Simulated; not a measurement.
# In12Co4, PBE: a self-consistent calculation at fixed positions

Program: an electronic-structure code (development build), plane waves with its own PAW datasets. The cell is strained, with displaced atoms. It was generated, and needn't be a real material.

## Input

Lengths are in Å, energies in eV and positions fractional. Keys for the starting density, mixing and convergence are left out.

```yaml
crystal:
  lattice:
    - [6.840638, 0.07382, 0.23971]
    - [0.07382, 6.624339, -0.162509]
    - [0.249012, -0.168815, 6.980465]
  atoms:
    - { symbol: In, position: [0.1524, 0.349362, 0.997553] }
    - { symbol: In, position: [0.339593, 0.827493, 0.009493] }
    - { symbol: In, position: [0.855085, 0.669475, 0.99553] }
    - { symbol: In, position: [0.645572, 0.150444, 0.00707] }
    - { symbol: In, position: [0.358934, 0.835041, 0.501479] }
    - { symbol: In, position: [0.162407, 0.344002, 0.504468] }
    - { symbol: In, position: [0.650539, 0.157407, 0.499546] }
    - { symbol: In, position: [0.832878, 0.658576, 0.493613] }
    - { symbol: In, position: [0.99933, 0.001953, 0.250814] }
    - { symbol: In, position: [0.004187, 0.004244, 0.760512] }
    - { symbol: In, position: [0.503412, 0.482503, 0.748904] }
    - { symbol: In, position: [0.513454, 0.502475, 0.238465] }
    - { symbol: Co, position: [0.345485, 0.153438, 0.251954] }
    - { symbol: Co, position: [0.147498, 0.639321, 0.756969] }
    - { symbol: Co, position: [0.64978, 0.856626, 0.239334] }
    - { symbol: Co, position: [0.847524, 0.35685, 0.755447] }
kpoints:
  mp_grid: { grid: [3, 3, 3], shift: [0.5, 0.5, 0.5] }
magnetization:
  spin_polarized: false
scf:
  occupations: { method: fermi_dirac }
  lower_state_search: "off"
hamiltonian:
  pseudopotentials: { kind: paw }
  xc: pbe
basis:
  ecutwfc: 420
```

## Result

- Free energy: -87677.7290 eV per cell, -5479.8581 eV per atom (its zero depends on the PAW datasets)
- Energy extrapolated to zero smearing: -87677.6086 eV per cell
- Valence electrons: 224
- k-points at the start of the run: 14
- Spin: not polarised

Electrons near each atom are the smooth valence density's integral over a sphere (radii in Å: In 1.40, Co 1.39). The spheres may overlap, only waves up to 11 Å⁻¹ are summed, and the values aren't ionic charges.

| Atom | Electrons |
|---|---|
| In 1 | 11.56 |
| In 2 | 11.58 |
| In 3 | 11.72 |
| In 4 | 11.64 |
| In 5 | 11.55 |
| In 6 | 11.65 |
| In 7 | 11.58 |
| In 8 | 11.49 |
| In 9 | 11.60 |
| In 10 | 11.62 |
| In 11 | 11.65 |
| In 12 | 11.64 |
| Co 13 | 16.88 |
| Co 14 | 16.89 |
| Co 15 | 16.97 |
| Co 16 | 16.84 |

Long-wave Fourier components of the smooth valence density, as its integral over the cell times exp(-iG·r), in electrons:

| h k l | d, Å | Re | Im |
|---|---|---|---|
| 0 0 1 | 6.961 | 3.57 | -0.74 |
| 1 0 0 | 6.826 | -1.35 | 0.63 |
| 0 1 0 | 6.617 | -1.73 | -0.43 |
| 1 0 1 | 5.058 | 3.55 | 35.7 |
| 0 1 -1 | 4.920 | -1.63 | 39.9 |
| 1 1 0 | 4.811 | -7.20 | 2.42 |
| 1 0 -1 | 4.708 | 1.81 | -35.9 |
| 1 -1 0 | 4.694 | -4.38 | 0.48 |
| 0 1 1 | 4.681 | 1.53 | -35.2 |
| 1 -1 1 | 4.054 | -0.45 | -36.3 |
| 1 1 1 | 3.984 | 0.40 | 37.9 |
| 1 1 -1 | 3.932 | 2.57 | -32.5 |
| 1 -1 -1 | 3.748 | -1.95 | 36.3 |
| 0 0 2 | 3.481 | -20.1 | -0.43 |

This state isn't known to be the ground state.
